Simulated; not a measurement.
# CuO2Ca2Ge2, r2SCAN: a self-consistent calculation at fixed positions

Program: an electronic-structure code (development build), plane waves with its own PAW datasets. The cell is a known structure type with other elements put in, then strained and with its atoms displaced. It was generated, and needn't be a real material.

## Input

Lengths are in Å, energies in eV and positions fractional. Keys for the starting density, mixing and convergence are left out.

```yaml
crystal:
  lattice:
    - [-0.020846, 3.554796, 0.060405]
    - [3.58368, -0.020846, 0.034147]
    - [1.705351, 1.632415, -7.808882]
  atoms:
    - { symbol: Cu, position: [0.998213, 0.003364, 0.999337] }
    - { symbol: O, position: [0.489293, 0.005021, 0.001565] }
    - { symbol: O, position: [0.009598, 0.504195, 0.000113] }
    - { symbol: Ca, position: [0.41734, 0.406727, 0.181446] }
    - { symbol: Ca, position: [0.602508, 0.591415, 0.821877] }
    - { symbol: Ge, position: [0.17402, 0.171474, 0.659924] }
    - { symbol: Ge, position: [0.828543, 0.832291, 0.342691] }
kpoints:
  mp_grid: { grid: [5, 5, 3], shift: [0.5, 0.5, 0.5] }
magnetization:
  spin_polarized: false
scf:
  occupations: { method: fermi_dirac, width: 0.0112 }
  lower_state_search: "off"
hamiltonian:
  pseudopotentials: { kind: paw }
  xc: r2scan
basis:
  ecutwfc: 500
```

## Result

- Free energy: -20016.9777 eV per cell, -2859.5682 eV per atom (its zero depends on the PAW datasets)
- Energy extrapolated to zero smearing: -20016.9775 eV per cell
- Valence electrons: 79
- k-points at the start of the run: 38
- Spin: not polarised

Electrons near each atom are the smooth valence density's integral over a sphere (radii in Å: Cu 1.40, O 0.95, Ca 1.40, Ge 1.40). The spheres may overlap, only waves up to 11 Å⁻¹ are summed, and the values aren't ionic charges.

| Atom | Electrons |
|---|---|
| Cu 1 | 20.74 |
| O 2 | 5.94 |
| O 3 | 5.93 |
| Ca 4 | 8.89 |
| Ca 5 | 8.90 |
| Ge 6 | 12.76 |
| Ge 7 | 12.76 |

Long-wave Fourier components of the smooth valence density, as its integral over the cell times exp(-iG·r), in electrons:

| h k l | d, Å | Re | Im |
|---|---|---|---|
| 0 0 1 | 7.852 | 23.1 | 0.05 |
| 0 0 2 | 3.926 | 8.45 | 0.36 |
| 0 1 0 | 3.508 | 14.9 | -0.54 |
| 1 0 0 | 3.491 | 14.5 | 0.14 |
| 0 1 1 | 3.478 | 14.4 | -0.48 |
| 1 0 1 | 3.440 | 14.7 | 0.29 |
| 1 0 -1 | 2.988 | -3.16 | -0.60 |
| 0 1 -1 | 2.984 | -3.22 | -0.25 |
| 0 1 2 | 2.930 | -3.48 | 0.23 |
| 1 0 2 | 2.894 | -3.48 | 0.17 |
| 0 0 3 | 2.617 | 29.7 | -0.09 |
| 1 -1 0 | 2.538 | 32.2 | -0.41 |
| 1 1 1 | 2.508 | 31.9 | -0.94 |
| 1 -1 -1 | 2.423 | -0.02 | -0.26 |

This state isn't known to be the ground state.
